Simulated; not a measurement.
# Dy2I4O2, r2SCAN: a self-consistent calculation at fixed positions

Program: an electronic-structure code (development build), plane waves with its own PAW datasets. The cell is a known structure type with other elements put in, at an estimated volume. It was generated, and needn't be a real material.

## Input

Lengths are in Å, energies in eV and positions fractional. Keys for the starting density, mixing and convergence are left out.

```yaml
crystal:
  lattice:
    - [0.0, 4.01749, 0.0]
    - [7.958953, -2.008745, 0.0]
    - [2.054476, 0.0, -7.489341]
  atoms:
    - { symbol: Dy, position: [0.00031, 0.00062, 0.7074] }
    - { symbol: Dy, position: [0.99969, 0.99938, 0.2926] }
    - { symbol: I, position: [0.12782, 0.25564, 0.9322] }
    - { symbol: I, position: [0.87218, 0.74436, 0.0678] }
    - { symbol: I, position: [0.15473, 0.30946, 0.4143] }
    - { symbol: I, position: [0.84527, 0.69054, 0.5857] }
    - { symbol: O, position: [0.4977, 0.9954, 0.707] }
    - { symbol: O, position: [0.5023, 0.0046, 0.293] }
kpoints:
  mp_grid: { grid: [5, 3, 3], shift: [0.0, 0.5, 0.5] }
magnetization:
  spin_polarized: false
scf:
  occupations: { method: fermi_dirac }
  lower_state_search: standard
hamiltonian:
  pseudopotentials: { kind: paw }
  xc: r2scan
basis:
  ecutwfc: 500
```

## Result

- Free energy: -52483.0607 eV per cell, -6560.3826 eV per atom (its zero depends on the PAW datasets)
- Energy extrapolated to zero smearing: -52482.9220 eV per cell
- Valence electrons: 120
- k-points at the start of the run: 23
- Spin: not polarised

Electrons near each atom are the smooth valence density's integral over a sphere (radii in Å: Dy 1.40, I 1.40, O 0.95). The spheres may overlap, only waves up to 11 Å⁻¹ are summed, and the values aren't ionic charges.

| Atom | Electrons |
|---|---|
| Dy 1 | 18.23 |
| Dy 2 | 18.23 |
| I 3 | 15.11 |
| I 4 | 15.11 |
| I 5 | 15.16 |
| I 6 | 15.16 |
| O 7 | 5.70 |
| O 8 | 5.70 |

Long-wave Fourier components of the smooth valence density, as its integral over the cell times exp(-iG·r), in electrons:

| h k l | d, Å | Re | Im |
|---|---|---|---|
| 0 1 0 | 7.675 | 35.5 | 0.00 |
| 0 0 1 | 7.489 | -11.0 | 0.00 |
| 0 1 1 | 6.250 | -6.02 | 0.00 |
| 0 1 -1 | 4.767 | -1.82 | 0.00 |
| 1 0 0 | 3.887 | 49.6 | 0.00 |
| 1 -1 0 | 3.887 | 49.6 | 0.00 |
| 0 2 1 | 3.854 | -9.68 | 0.00 |
| 0 2 0 | 3.838 | -2.77 | 0.00 |
| 0 1 2 | 3.783 | -0.36 | 0.00 |
| 0 0 2 | 3.745 | -6.28 | 0.00 |
| 1 0 1 | 3.548 | -4.02 | 0.00 |
| 1 -1 -1 | 3.548 | -4.02 | 0.00 |
| 1 0 -1 | 3.359 | 1.29 | 0.00 |
| 1 -1 1 | 3.359 | 1.29 | 0.00 |

This state isn't known to be the ground state.
